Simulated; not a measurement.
# Pt6Se4Eu2, a composed functional: a self-consistent calculation at fixed positions

Program: an electronic-structure code (development build), plane waves with its own PAW datasets. The cell is a known structure type with other elements put in, at an estimated volume. It was generated, and needn't be a real material.

## Input

Lengths are in Å, energies in eV and positions fractional. Keys for the starting density, mixing and convergence are left out.

```yaml
crystal:
  lattice:
    - [0.0, 4.184199, 0.0]
    - [7.906019, -2.0921, 0.0]
    - [3.408456, 0.0, -7.684372]
  atoms:
    - { symbol: Pt, position: [0.0568, 0.1136, 0.601] }
    - { symbol: Pt, position: [0.9432, 0.8864, 0.399] }
    - { symbol: Se, position: [0.5192, 0.0384, 0.7801] }
    - { symbol: Se, position: [0.4808, 0.9616, 0.2199] }
    - { symbol: Pt, position: [0.5922, 0.1844, 0.3559] }
    - { symbol: Pt, position: [0.4078, 0.8156, 0.6441] }
    - { symbol: Pt, position: [0.6891, 0.3782, 0.5587] }
    - { symbol: Pt, position: [0.3109, 0.6218, 0.4413] }
    - { symbol: Se, position: [0.1993, 0.3986, 0.3029] }
    - { symbol: Se, position: [0.8007, 0.6014, 0.6971] }
    - { symbol: Eu, position: [0.1358, 0.2716, 0.9531] }
    - { symbol: Eu, position: [0.8642, 0.7284, 0.0469] }
kpoints:
  mp_grid: { grid: [5, 3, 3], shift: [0.5, 0.5, 0.5] }
magnetization:
  spin_polarized: false
scf:
  occupations: { method: fermi_dirac }
  lower_state_search: "off"
hamiltonian:
  pseudopotentials: { kind: paw }
  xc:
    exchange: { pbe: { weight: 1.0, kappa: 1.184, mu: 0.2052 } }
    correlation: pbe
basis:
  ecutwfc: 420
```

## Result

- Free energy: -114413.7144 eV per cell, -9534.4762 eV per atom (its zero depends on the PAW datasets)
- Energy extrapolated to zero smearing: -114412.7181 eV per cell
- Valence electrons: 206
- k-points at the start of the run: 23
- Spin: not polarised

Electrons near each atom are the smooth valence density's integral over a sphere (radii in Å: Pt 1.40, Se 1.40, Eu 1.40). The spheres may overlap, only waves up to 11 Å⁻¹ are summed, and the values aren't ionic charges.

| Atom | Electrons |
|---|---|
| Pt 1 | 17.08 |
| Pt 2 | 17.08 |
| Se 3 | 15.29 |
| Se 4 | 15.29 |
| Pt 5 | 17.06 |
| Pt 6 | 17.06 |
| Pt 7 | 17.07 |
| Pt 8 | 17.07 |
| Se 9 | 15.16 |
| Se 10 | 15.16 |
| Eu 11 | 14.63 |
| Eu 12 | 14.63 |

Long-wave Fourier components of the smooth valence density, as its integral over the cell times exp(-iG·r), in electrons:

| h k l | d, Å | Re | Im |
|---|---|---|---|
| 0 0 1 | 7.684 | -53.1 | 0.00 |
| 0 1 0 | 7.227 | 15.2 | 0.00 |
| 0 1 1 | 6.823 | -0.51 | 0.00 |
| 0 1 -1 | 4.442 | 7.04 | 0.00 |
| 0 1 2 | 4.164 | -1.27 | 0.00 |
| 1 0 0 | 4.019 | -8.89 | 0.00 |
| 1 -1 0 | 4.019 | -8.89 | 0.00 |
| 0 2 1 | 3.943 | 10.1 | 0.00 |
| 0 0 2 | 3.842 | -2.56 | 0.00 |
| 1 0 1 | 3.739 | -2.05 | 0.00 |
| 1 -1 -1 | 3.739 | -2.05 | 0.00 |
| 0 2 0 | 3.614 | -5.48 | 0.00 |
| 0 2 2 | 3.412 | -38.0 | 0.00 |
| 1 -1 1 | 3.407 | 20.9 | 0.00 |

This state isn't known to be the ground state.
